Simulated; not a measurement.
# Na, r2SCAN: a self-consistent calculation at fixed positions

Program: an electronic-structure code (development build), plane waves with its own PAW datasets. The system is an isolated atom, molecule or cluster in a periodic box.

## Input

Lengths are in Å, energies in eV and positions fractional. Keys for the starting density, mixing and convergence are left out.

```yaml
crystal:
  lattice:
    - [9.055446, 0.0, 0.0]
    - [0.0, 10.415978, 0.0]
    - [0.0, 0.0, 11.492099]
  atoms:
    - { symbol: Na, position: [0.038397, 0.526561, 0.696066] }
kpoints:
  mp_grid: { grid: [1, 1, 1], shift: [0.0, 0.0, 0.0] }
magnetization:
  spin_polarized: false
scf:
  occupations: { method: methfessel_paxton, width: 0.0296 }
  lower_state_search: "off"
hamiltonian:
  pseudopotentials: { kind: paw }
  xc: r2scan
basis:
  ecutwfc: 500
```

## Result

- Free energy: -1487.2384 eV per cell, -1487.2384 eV per atom (its zero depends on the PAW datasets)
- Energy extrapolated to zero smearing: -1487.2363 eV per cell
- Valence electrons: 9
- k-points at the start of the run: 1
- Spin: not polarised

Electrons near each atom are the smooth valence density's integral over a sphere (radii in Å: Na 1.40). The spheres may overlap, only waves up to 11 Å⁻¹ are summed, and the values aren't ionic charges.

| Atom | Electrons |
|---|---|
| Na 1 | 8.13 |

Long-wave Fourier components of the smooth valence density, as its integral over the cell times exp(-iG·r), in electrons:

| h k l | d, Å | Re | Im |
|---|---|---|---|
| 0 0 1 | 11.492 | -2.87 | 8.15 |
| 0 1 0 | 10.416 | -8.44 | 1.42 |
| 1 0 0 | 9.055 | 8.17 | -2.01 |
| 0 1 1 | 7.718 | 1.42 | -8.17 |
| 0 1 -1 | 7.718 | 4.01 | 7.25 |
| 1 0 1 | 7.113 | -0.80 | 8.13 |
| 1 0 -1 | 7.113 | -4.48 | -6.84 |
| 1 1 0 | 6.834 | -7.46 | 3.22 |
| 1 -1 0 | 6.834 | -8.10 | 0.60 |
| 1 1 1 | 5.874 | -0.55 | -7.91 |
| 1 1 -1 | 5.874 | 5.39 | 5.82 |
| 1 -1 1 | 5.874 | 2.07 | -7.65 |
| 1 -1 -1 | 5.874 | 3.18 | 7.26 |
| 0 0 2 | 5.746 | -6.17 | -4.96 |

This state isn't known to be the ground state.
